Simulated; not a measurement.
# Rh4As3Sb, PBE: a self-consistent calculation at fixed positions

Program: an electronic-structure code (development build), plane waves with its own PAW datasets. The cell is a crystal's, with a point defect. It was generated, and needn't be a real material.

## Input

Lengths are in Å, energies in eV and positions fractional. Keys for the starting density, mixing and convergence are left out.

```yaml
crystal:
  lattice:
    - [5.510083, -0.024221, 0.018683]
    - [-0.015429, 3.781762, -0.116435]
    - [0.019947, -0.195142, 6.080861]
  atoms:
    - { symbol: Rh, position: [0.072126, 0.210735, 0.203305] }
    - { symbol: Rh, position: [0.452974, 0.69906, 0.710197] }
    - { symbol: Rh, position: [0.563906, 0.223997, 0.280346] }
    - { symbol: Rh, position: [0.952843, 0.733527, 0.792953] }
    - { symbol: As, position: [0.199928, 0.280861, 0.584871] }
    - { symbol: As, position: [0.292543, 0.752188, 0.073703] }
    - { symbol: Sb, position: [0.70917, 0.281568, 0.924859] }
    - { symbol: As, position: [0.763843, 0.743386, 0.429185] }
kpoints:
  mp_grid: { grid: [3, 5, 3], shift: [0.5, 0.5, 0.0] }
magnetization:
  spin_polarized: false
scf:
  occupations: { method: fermi_dirac }
  lower_state_search: "off"
hamiltonian:
  pseudopotentials: { kind: paw }
  xc: pbe
basis:
  ecutwfc: 420
```

## Result

- Free energy: -46665.2705 eV per cell, -5833.1588 eV per atom (its zero depends on the PAW datasets)
- Energy extrapolated to zero smearing: -46665.2103 eV per cell
- Valence electrons: 128
- k-points at the start of the run: 23
- Spin: not polarised

Electrons near each atom are the smooth valence density's integral over a sphere (radii in Å: Rh 1.40, As 1.40, Sb 1.40). The spheres may overlap, only waves up to 11 Å⁻¹ are summed, and the values aren't ionic charges.

| Atom | Electrons |
|---|---|
| Rh 1 | 16.59 |
| Rh 2 | 16.79 |
| Rh 3 | 16.73 |
| Rh 4 | 16.73 |
| As 5 | 14.48 |
| As 6 | 14.58 |
| Sb 7 | 13.70 |
| As 8 | 14.45 |

Long-wave Fourier components of the smooth valence density, as its integral over the cell times exp(-iG·r), in electrons:

| h k l | d, Å | Re | Im |
|---|---|---|---|
| 0 0 1 | 6.072 | 1.63 | 0.80 |
| 1 0 0 | 5.510 | -1.72 | -0.61 |
| 1 0 1 | 4.093 | 3.20 | -0.32 |
| 1 0 -1 | 4.068 | 2.37 | -4.43 |
| 0 1 0 | 3.776 | -4.73 | 1.22 |
| 0 1 -1 | 3.301 | 26.4 | 10.9 |
| 1 -1 0 | 3.127 | 4.64 | 1.55 |
| 0 1 1 | 3.120 | -21.9 | -10.7 |
| 1 1 0 | 3.103 | 0.97 | -1.99 |
| 0 0 2 | 3.036 | -15.3 | -3.42 |
| 1 -1 1 | 2.845 | -29.0 | -3.27 |
| 1 1 -1 | 2.818 | 30.4 | -1.99 |
| 2 0 0 | 2.755 | -2.74 | -7.07 |
| 1 -1 -1 | 2.719 | -25.4 | -7.30 |

This state isn't known to be the ground state.
